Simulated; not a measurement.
# GeS4Ni3, RPBE: a self-consistent calculation at fixed positions

Program: an electronic-structure code (development build), plane waves with its own PAW datasets. The cell is a known structure type with other elements put in, at an estimated volume. It was generated, and needn't be a real material.

## Input

Lengths are in Å, energies in eV and positions fractional. Keys for the starting density, mixing and convergence are left out.

```yaml
crystal:
  lattice:
    - [0.0, 5.22476852, 0.0]
    - [5.22476852, 0.0, 0.0]
    - [2.61238476, 2.61238476, -5.22476852]
  atoms:
    - { symbol: Ge, position: [0.0, 0.0, 0.0] }
    - { symbol: S, position: [0.375, 0.375, 0.75] }
    - { symbol: S, position: [0.625, 0.125, 0.25] }
    - { symbol: S, position: [0.875, 0.875, 0.75] }
    - { symbol: S, position: [0.125, 0.625, 0.25] }
    - { symbol: Ni, position: [0.75, 0.25, 0.5], spin: 2, spin_axis: [1.0, 0.0, 0.0] }
    - { symbol: Ni, position: [0.25, 0.75, 0.5], spin: 2, spin_axis: [-0.5, 0.86602, 0.0] }
    - { symbol: Ni, position: [0.5, 0.5, 0.0], spin: 2, spin_axis: [-0.49999, -0.86603, 0.0] }
kpoints:
  mp_grid: { grid: [4, 4, 4], shift: [0.0, 0.0, 0.0] }
magnetization:
  noncollinear: true
  spin_orbit: false
scf:
  occupations: { method: fermi_dirac }
hamiltonian:
  pseudopotentials: { kind: paw }
  xc: rpbe
total_charge: 1
basis:
  ecutwfc: 420
```

## Result

- Free energy: -25468.2879 eV per cell, -3183.5360 eV per atom (its zero depends on the PAW datasets)
- Energy extrapolated to zero smearing: -25468.1568 eV per cell
- Valence electrons: 91
- k-points at the start of the run: 14
- Spin: spinor wavefunctions
- Total spin moment of the cell: about (0.1, 0.2, 0.0) μB

Electrons near each atom are the smooth valence density's integral over a sphere (radii in Å: Ge 1.40, S 1.32, Ni 1.38). The spheres may overlap, only waves up to 11 Å⁻¹ are summed, and the values aren't ionic charges. The spin moments are the program's own, under a smooth weight round each atom that overlaps its neighbours', so an atom can show some of a neighbour's spin and they needn't add up to the total.

| Atom | Electrons | Spin moment (x, y, z), μB |
|---|---|---|
| Ge 1 | 13.21 | 0.00, 0.00, 0.00 |
| S 2 | 5.45 | 0.01, 0.01, 0.00 |
| S 3 | 5.45 | 0.01, 0.01, 0.00 |
| S 4 | 5.45 | 0.01, 0.01, 0.00 |
| S 5 | 5.45 | 0.01, 0.01, 0.00 |
| Ni 6 | 17.71 | 0.17, 0.24, 0.00 |
| Ni 7 | 17.71 | 0.13, 0.27, 0.00 |
| Ni 8 | 17.70 | -0.20, -0.34, 0.00 |

Long-wave Fourier components of the smooth valence density, as its integral over the cell times exp(-iG·r), in electrons:

| h k l | d, Å | Re | Im |
|---|---|---|---|
| 0 0 1 | 5.225 | -4.22 | 0.00 |
| 0 1 0 | 4.673 | -4.23 | 0.00 |
| 1 0 0 | 4.673 | -4.23 | 0.00 |
| 1 0 1 | 4.673 | -4.23 | 0.00 |
| 0 1 1 | 4.673 | -4.23 | 0.00 |
| 1 1 1 | 3.695 | -4.20 | 0.00 |
| 1 -1 0 | 3.695 | -4.20 | 0.00 |
| 1 1 0 | 3.017 | 50.3 | 10.4 |
| 1 1 2 | 3.017 | 50.3 | -10.4 |
| 1 -1 1 | 3.017 | 50.3 | 10.4 |
| 1 -1 -1 | 3.017 | 50.3 | -10.4 |
| 0 1 -1 | 2.898 | -3.98 | 0.00 |
| 1 0 2 | 2.898 | -3.98 | 0.00 |
| 1 0 -1 | 2.898 | -3.98 | 0.00 |

This state isn't known to be the ground state.
